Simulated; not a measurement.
# AlSi2Na2, r2SCAN: a self-consistent calculation at fixed positions

Program: an electronic-structure code (development build), plane waves with its own PAW datasets. The cell is a crystal's, with a point defect. It was generated, and needn't be a real material.

## Input

Lengths are in Å, energies in eV and positions fractional. Keys for the starting density, mixing and convergence are left out.

```yaml
crystal:
  lattice:
    - [4.126186, -0.076027, 0.020599]
    - [-0.076027, 4.072618, -0.027901]
    - [0.036759, -0.049789, 7.270517]
  atoms:
    - { symbol: Al, position: [0.73249, 0.257558, 0.012153] }
    - { symbol: Si, position: [0.233404, 0.213465, 0.249044] }
    - { symbol: Si, position: [0.717009, 0.759248, 0.782071] }
    - { symbol: Na, position: [0.249326, 0.258257, 0.613644] }
    - { symbol: Na, position: [0.775634, 0.742862, 0.375103] }
kpoints:
  mp_grid: { grid: [5, 5, 3], shift: [0.5, 0.5, 0.5] }
magnetization:
  spin_polarized: false
scf:
  occupations: { method: fermi_dirac }
  lower_state_search: "off"
hamiltonian:
  pseudopotentials: { kind: paw }
  xc: r2scan
basis:
  ecutwfc: 500
```

## Result

- Free energy: -4793.7696 eV per cell, -958.7539 eV per atom (its zero depends on the PAW datasets)
- Energy extrapolated to zero smearing: -4793.7018 eV per cell
- Valence electrons: 29
- k-points at the start of the run: 38
- Spin: not polarised

Electrons near each atom are the smooth valence density's integral over a sphere (radii in Å: Al 1.40, Si 1.40, Na 1.40). The spheres may overlap, only waves up to 11 Å⁻¹ are summed, and the values aren't ionic charges.

| Atom | Electrons |
|---|---|
| Al 1 | 1.89 |
| Si 2 | 3.01 |
| Si 3 | 2.98 |
| Na 4 | 8.34 |
| Na 5 | 8.33 |

Long-wave Fourier components of the smooth valence density, as its integral over the cell times exp(-iG·r), in electrons:

| h k l | d, Å | Re | Im |
|---|---|---|---|
| 0 0 1 | 7.270 | -9.24 | -0.69 |
| 1 0 0 | 4.124 | 0.87 | 1.06 |
| 0 1 0 | 4.070 | -0.18 | -1.12 |
| 0 0 2 | 3.635 | -1.23 | 0.58 |
| 1 0 1 | 3.602 | 5.46 | 0.31 |
| 1 0 -1 | 3.572 | -7.48 | 2.86 |
| 0 1 -1 | 3.572 | -5.95 | 0.09 |
| 0 1 1 | 3.531 | 6.94 | -0.47 |
| 1 -1 0 | 2.952 | 14.5 | -0.91 |
| 1 1 0 | 2.845 | -14.2 | 0.68 |
| 1 -1 1 | 2.751 | -10.9 | 0.40 |
| 1 0 2 | 2.740 | -12.8 | 0.27 |
| 0 1 -2 | 2.729 | 12.7 | -1.05 |
| 1 -1 -1 | 2.719 | -7.96 | 0.91 |

This state isn't known to be the ground state.
